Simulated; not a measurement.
# Cr5Ru, PBE: a self-consistent calculation at fixed positions

Program: an electronic-structure code (development build), plane waves with its own PAW datasets. The cell is a known structure type with other elements put in, at an estimated volume. It was generated, and needn't be a real material.

## Input

Lengths are in Å, energies in eV and positions fractional. Keys for the starting density, mixing and convergence are left out.

```yaml
crystal:
  lattice:
    - [0.0, 3.239512, 3.239512]
    - [3.239512, 0.0, 3.239512]
    - [3.239512, 3.239512, 0.0]
  atoms:
    - { symbol: Cr, position: [0.625, 0.625, 0.625] }
    - { symbol: Cr, position: [0.125, 0.625, 0.625] }
    - { symbol: Cr, position: [0.625, 0.625, 0.125] }
    - { symbol: Cr, position: [0.625, 0.125, 0.625] }
    - { symbol: Ru, position: [0.0, 0.0, 0.0] }
    - { symbol: Cr, position: [0.25, 0.25, 0.25] }
kpoints:
  mp_grid: { grid: [5, 5, 5], shift: [0.0, 0.0, 0.0] }
magnetization:
  spin_polarized: false
scf:
  occupations: { method: fermi_dirac }
  lower_state_search: "off"
hamiltonian:
  pseudopotentials: { kind: paw }
  xc: pbe
basis:
  ecutwfc: 420
```

## Result

- Free energy: -22766.1092 eV per cell, -3794.3515 eV per atom (its zero depends on the PAW datasets)
- Energy extrapolated to zero smearing: -22765.9696 eV per cell
- Valence electrons: 86
- k-points at the start of the run: 10
- Spin: not polarised

Electrons near each atom are the smooth valence density's integral over a sphere (radii in Å: Cr 1.40, Ru 1.40). The spheres may overlap, only waves up to 11 Å⁻¹ are summed, and the values aren't ionic charges.

| Atom | Electrons |
|---|---|
| Cr 1 | 14.52 |
| Cr 2 | 14.52 |
| Cr 3 | 14.52 |
| Cr 4 | 14.52 |
| Ru 5 | 15.40 |
| Cr 6 | 13.69 |

Long-wave Fourier components of the smooth valence density, as its integral over the cell times exp(-iG·r), in electrons:

| h k l | d, Å | Re | Im |
|---|---|---|---|
| 0 0 1 | 3.741 | -3.73 | 4.46 |
| 0 1 0 | 3.741 | -3.73 | 4.46 |
| 1 0 0 | 3.741 | -3.73 | 4.46 |
| 1 1 1 | 3.741 | -3.73 | -4.46 |
| 0 1 1 | 3.240 | 0.43 | 0.00 |
| 1 0 1 | 3.240 | 0.43 | 0.00 |
| 1 1 0 | 3.240 | 0.43 | 0.00 |
| 0 1 -1 | 2.291 | 14.7 | 0.00 |
| 1 0 -1 | 2.291 | 14.7 | 0.00 |
| 1 1 2 | 2.291 | 14.7 | 0.00 |
| 1 2 1 | 2.291 | 14.7 | 0.00 |
| 1 -1 0 | 2.291 | 14.7 | 0.00 |
| 2 1 1 | 2.291 | 14.7 | 0.00 |
| 0 1 2 | 1.954 | 14.5 | 15.3 |

This state isn't known to be the ground state.
